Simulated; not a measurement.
# Bi2Ba4Sb4, PBE: a self-consistent calculation at fixed positions

Program: an electronic-structure code (development build), plane waves with its own PAW datasets. The cell is strained, with displaced atoms. It was generated, and needn't be a real material.

## Input

Lengths are in Å, energies in eV and positions fractional. Keys for the starting density, mixing and convergence are left out.

```yaml
crystal:
  lattice:
    - [-2.349708, 3.749362, 5.15119]
    - [7.421929, 3.866176, 5.241331]
    - [2.443203, 3.557933, -4.957181]
  atoms:
    - { symbol: Bi, position: [0.985672, 0.993658, 0.005316] }
    - { symbol: Bi, position: [0.504345, 0.50063, 0.025692] }
    - { symbol: Ba, position: [0.593884, 0.115824, 0.290869] }
    - { symbol: Ba, position: [0.076033, 0.597492, 0.247821] }
    - { symbol: Ba, position: [0.853241, 0.399375, 0.713783] }
    - { symbol: Ba, position: [0.435609, 0.824471, 0.759784] }
    - { symbol: Sb, position: [0.516408, 0.204964, 0.728008] }
    - { symbol: Sb, position: [0.895517, 0.751712, 0.663419] }
    - { symbol: Sb, position: [0.032861, 0.266566, 0.335511] }
    - { symbol: Sb, position: [0.485485, 0.72967, 0.200705] }
kpoints:
  mp_grid: { grid: [3, 2, 3], shift: [0.5, 0.5, 0.5] }
magnetization:
  spin_polarized: false
scf:
  occupations: { method: fermi_dirac }
  lower_state_search: "off"
hamiltonian:
  pseudopotentials: { kind: paw }
  xc: pbe
basis:
  ecutwfc: 420
```

## Result

- Free energy: -74534.6211 eV per cell, -7453.4621 eV per atom (its zero depends on the PAW datasets)
- Energy extrapolated to zero smearing: -74534.5404 eV per cell
- Valence electrons: 130
- k-points at the start of the run: 9
- Spin: not polarised

Electrons near each atom are the smooth valence density's integral over a sphere (radii in Å: Bi 1.40, Ba 1.40, Sb 1.40). The spheres may overlap, only waves up to 11 Å⁻¹ are summed, and the values aren't ionic charges.

| Atom | Electrons |
|---|---|
| Bi 1 | 12.85 |
| Bi 2 | 12.99 |
| Ba 3 | 7.38 |
| Ba 4 | 7.39 |
| Ba 5 | 7.38 |
| Ba 6 | 7.49 |
| Sb 7 | 13.19 |
| Sb 8 | 13.12 |
| Sb 9 | 13.12 |
| Sb 10 | 13.35 |

Long-wave Fourier components of the smooth valence density, as its integral over the cell times exp(-iG·r), in electrons:

| h k l | d, Å | Re | Im |
|---|---|---|---|
| 0 1 0 | 8.861 | -2.86 | 2.94 |
| 1 1 0 | 6.072 | 7.95 | -1.66 |
| 0 0 1 | 5.787 | 10.6 | -1.85 |
| 1 0 0 | 5.604 | -4.63 | 10.2 |
| 0 1 1 | 5.602 | -0.55 | 14.7 |
| 1 0 -1 | 5.515 | -0.08 | -0.35 |
| 1 1 -1 | 5.071 | 47.3 | 2.29 |
| 1 2 0 | 4.571 | 4.85 | 10.4 |
| 0 2 0 | 4.431 | -21.1 | -6.66 |
| 1 -1 -1 | 4.371 | -15.0 | 5.14 |
| 0 1 -1 | 4.330 | -0.12 | 1.73 |
| 0 2 1 | 4.105 | 14.9 | -5.43 |
| 1 -1 0 | 4.015 | 5.40 | 3.80 |
| 1 2 -1 | 3.770 | 5.43 | -0.81 |

This state isn't known to be the ground state.
